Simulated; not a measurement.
# Y2O4Cu2, PBE +U: a self-consistent calculation at fixed positions

Program: an electronic-structure code (development build), plane waves with its own PAW datasets. The cell is a slab in vacuum. It was generated, and needn't be a real material.

## Input

Lengths are in Å, energies in eV and positions fractional. Keys for the starting density, mixing and convergence are left out.

```yaml
crystal:
  lattice:
    - [3.473994, 0.0, 0.0]
    - [1.654171, 3.015008, 0.0]
    - [0.0, 0.0, 23.087266]
  atoms:
    - { symbol: "Y", position: [0.878658, 0.038166, 0.333357], spin: 0.0 }
    - { symbol: "Y", position: [0.912262, 0.027254, 0.084974], spin: 0.0 }
    - { symbol: O, position: [0.221938, 0.316621, 0.376813], spin: 0.0 }
    - { symbol: O, position: [0.586145, 0.692242, 0.136319], spin: 0.0 }
    - { symbol: O, position: [0.336509, 0.34307, 0.041557], spin: 0.0 }
    - { symbol: O, position: [0.535648, 0.693005, 0.285343], spin: 0.0 }
    - { symbol: Cu, position: [0.156729, 0.350419, 0.459185], spin: 1.0 }
    - { symbol: Cu, position: [0.591854, 0.628821, 0.215548], spin: -1.0 }
kpoints:
  mp_grid: { grid: [6, 6, 1], shift: [0.0, 0.0, 0.0] }
magnetization:
  spin_polarized: true
scf:
  occupations: { method: fermi_dirac }
hamiltonian:
  pseudopotentials: { kind: paw }
  xc: pbe
  hubbard:
    projectors: all-electron-ortho-atomic
    sites: [{ species: Cu, l: d, u_eff: 3.96 }]
basis:
  ecutwfc: 420
```

## Result

- Free energy: -23221.9361 eV per cell, -2902.7420 eV per atom (its zero depends on the PAW datasets)
- Energy extrapolated to zero smearing: -23221.8703 eV per cell
- Valence electrons: 84
- k-points at the start of the run: 20
- Spin: collinear
- Total spin moment of the cell: about -0.4 μB

Electrons near each atom are the smooth valence density's integral over a sphere (radii in Å: Y 1.40, O 0.95, Cu 1.40). The spheres may overlap, only waves up to 11 Å⁻¹ are summed, and the values aren't ionic charges. The spin moments are the program's own, from other spheres that don't overlap.

| Atom | Electrons | Spin moment, μB |
|---|---|---|
| Y 1 | 9.13 | 0.00 |
| Y 2 | 9.15 | 0.00 |
| O 3 | 5.75 | 0.00 |
| O 4 | 5.69 | -0.08 |
| O 5 | 5.64 | -0.20 |
| O 6 | 5.89 | -0.01 |
| Cu 7 | 18.24 | 0.00 |
| Cu 8 | 19.63 | -0.05 |

Long-wave Fourier components of the smooth valence density, as its integral over the cell times exp(-iG·r), in electrons:

| h k l | d, Å | Re | Im |
|---|---|---|---|
| 0 0 1 | 23.087 | -6.15 | -54.1 |
| 0 0 2 | 11.544 | -1.76 | 0.88 |
| 0 0 3 | 7.696 | -7.92 | -14.6 |
| 0 0 4 | 5.772 | 6.82 | 6.21 |
| 0 0 5 | 4.617 | -2.19 | -19.8 |
| 0 0 6 | 3.848 | -3.20 | 0.47 |
| 0 0 7 | 3.298 | -14.5 | -15.3 |
| 1 0 0 | 3.046 | -5.73 | -2.83 |
| 1 0 1 | 3.019 | -5.06 | 26.3 |
| 1 0 -1 | 3.019 | -20.8 | 3.17 |
| 0 1 0 | 3.015 | -15.9 | -2.88 |
| 0 1 1 | 2.990 | 15.4 | 24.2 |
| 0 1 -1 | 2.990 | -2.94 | 4.99 |
| 1 1 0 | 2.974 | -8.98 | -12.7 |

This state isn't known to be the ground state.
